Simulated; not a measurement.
# Ga2O6La2, PBE: a self-consistent calculation at fixed positions

Program: an electronic-structure code (development build), plane waves with its own PAW datasets. The cell is a slab in vacuum. It was generated, and needn't be a real material.

## Input

Lengths are in Å, energies in eV and positions fractional. Keys for the starting density, mixing and convergence are left out.

```yaml
crystal:
  lattice:
    - [5.727698, 0.0, 0.0]
    - [-0.30703, 7.963963, 0.0]
    - [0.0, 0.0, 12.361938]
  atoms:
    - { symbol: Ga, position: [0.859851, 0.865592, 0.062916] }
    - { symbol: Ga, position: [0.87166, 0.379753, 0.072298] }
    - { symbol: O, position: [0.071765, 0.397021, 0.194023] }
    - { symbol: O, position: [0.633608, 0.848132, 0.191133] }
    - { symbol: O, position: [0.876761, 0.611466, 0.0371] }
    - { symbol: O, position: [0.139013, 0.825049, 0.165008] }
    - { symbol: O, position: [0.576455, 0.4036, 0.179195] }
    - { symbol: O, position: [0.875325, 0.120271, 0.07932] }
    - { symbol: La, position: [0.357726, 0.113884, 0.063528] }
    - { symbol: La, position: [0.360773, 0.594054, 0.068468] }
kpoints:
  mp_grid: { grid: [3, 3, 1], shift: [0.5, 0.0, 0.0] }
magnetization:
  spin_polarized: false
scf:
  occupations: { method: fermi_dirac }
  lower_state_search: "off"
hamiltonian:
  pseudopotentials: { kind: paw }
  xc: pbe
basis:
  ecutwfc: 420
```

## Result

- Free energy: -23467.2180 eV per cell, -2346.7218 eV per atom (its zero depends on the PAW datasets)
- Energy extrapolated to zero smearing: -23467.1405 eV per cell
- Valence electrons: 84
- k-points at the start of the run: 5
- Spin: not polarised

Electrons near each atom are the smooth valence density's integral over a sphere (radii in Å: Ga 1.40, O 0.95, La 1.40). The spheres may overlap, only waves up to 11 Å⁻¹ are summed, and the values aren't ionic charges.

| Atom | Electrons |
|---|---|
| Ga 1 | 12.15 |
| Ga 2 | 12.50 |
| O 3 | 5.44 |
| O 4 | 5.36 |
| O 5 | 5.58 |
| O 6 | 5.42 |
| O 7 | 5.43 |
| O 8 | 5.51 |
| La 9 | 7.99 |
| La 10 | 8.11 |

Long-wave Fourier components of the smooth valence density, as its integral over the cell times exp(-iG·r), in electrons:

| h k l | d, Å | Re | Im |
|---|---|---|---|
| 0 0 1 | 12.362 | 61.9 | -44.9 |
| 0 1 0 | 7.964 | -5.29 | 2.90 |
| 0 1 1 | 6.695 | -1.58 | 5.48 |
| 0 1 -1 | 6.695 | -4.00 | -1.48 |
| 0 0 2 | 6.181 | 19.3 | -53.9 |
| 1 0 0 | 5.723 | 13.5 | 13.2 |
| 1 0 1 | 5.194 | 17.7 | 6.82 |
| 1 0 -1 | 5.194 | 7.36 | 16.7 |
| 0 1 2 | 4.883 | 1.84 | 2.77 |
| 0 1 -2 | 4.883 | 0.41 | -1.82 |
| 1 -1 0 | 4.735 | -0.25 | 0.24 |
| 1 1 0 | 4.565 | -1.81 | 0.55 |
| 1 -1 1 | 4.422 | 2.62 | -0.73 |
| 1 -1 -1 | 4.422 | -1.94 | -2.63 |

This state isn't known to be the ground state.
